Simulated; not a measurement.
# C4Zn2N4, PBE: a self-consistent calculation at fixed positions

Program: an electronic-structure code (development build), plane waves with its own PAW datasets. The cell is strained, with displaced atoms. It was generated, and needn't be a real material.

## Input

Lengths are in Å, energies in eV and positions fractional. Keys for the starting density, mixing and convergence are left out.

```yaml
crystal:
  lattice:
    - [5.835983, 0.120132, -0.229783]
    - [0.120132, 5.9857, -0.07552]
    - [-0.229783, -0.07552, 5.971754]
  atoms:
    - { symbol: C, position: [0.185195, 0.184481, 0.178411] }
    - { symbol: C, position: [0.190907, 0.805981, 0.815769] }
    - { symbol: C, position: [0.817099, 0.77926, 0.180087] }
    - { symbol: C, position: [0.816748, 0.173205, 0.801516] }
    - { symbol: Zn, position: [0.988497, 0.996465, 0.998138] }
    - { symbol: Zn, position: [0.499515, 0.495944, 0.495253] }
    - { symbol: "N", position: [0.300167, 0.291196, 0.297802] }
    - { symbol: "N", position: [0.300476, 0.710319, 0.678412] }
    - { symbol: "N", position: [0.702157, 0.707165, 0.295952] }
    - { symbol: "N", position: [0.70641, 0.293342, 0.697294] }
kpoints:
  mp_grid: { grid: [3, 3, 3], shift: [0.5, 0.5, 0.5] }
magnetization:
  spin_polarized: false
scf:
  occupations: { method: fermi_dirac }
  lower_state_search: "off"
hamiltonian:
  pseudopotentials: { kind: paw }
  xc: pbe
basis:
  ecutwfc: 420
```

## Result

- Free energy: -9174.6723 eV per cell, -917.4672 eV per atom (its zero depends on the PAW datasets)
- Energy extrapolated to zero smearing: -9174.6723 eV per cell
- Valence electrons: 60
- k-points at the start of the run: 14
- Spin: not polarised

Electrons near each atom are the smooth valence density's integral over a sphere (radii in Å: C 1.06, Zn 1.40, N 1.02). The spheres may overlap, only waves up to 11 Å⁻¹ are summed, and the values aren't ionic charges.

| Atom | Electrons |
|---|---|
| C 1 | 4.71 |
| C 2 | 4.43 |
| C 3 | 4.79 |
| C 4 | 4.89 |
| Zn 5 | 12.28 |
| Zn 6 | 11.35 |
| N 7 | 5.38 |
| N 8 | 5.24 |
| N 9 | 5.44 |
| N 10 | 5.45 |

Long-wave Fourier components of the smooth valence density, as the integral over the cell of the density times exp(-iG·r), in electrons:

| h k l | d, Å | Re | Im |
|---|---|---|---|
| 0 1 0 | 5.981 | 0.22 | 0.46 |
| 0 0 1 | 5.957 | -0.53 | -0.31 |
| 1 0 0 | 5.819 | 0.11 | 0.74 |
| 1 0 -1 | 4.333 | 23.4 | 0.36 |
| 0 1 -1 | 4.270 | 22.2 | -0.77 |
| 1 1 0 | 4.255 | 22.2 | 0.72 |
| 0 1 1 | 4.173 | 22.7 | 1.58 |
| 1 -1 0 | 4.091 | 22.2 | -0.11 |
| 1 0 1 | 4.011 | 22.2 | 1.44 |
| 1 1 -1 | 3.588 | -0.35 | -21.0 |
| 1 -1 -1 | 3.435 | 2.29 | 21.1 |
| 1 1 1 | 3.349 | -1.03 | 21.1 |
| 1 -1 1 | 3.314 | 0.28 | -20.3 |
| 0 2 0 | 2.990 | -1.42 | -0.36 |

This state isn't known to be the ground state.
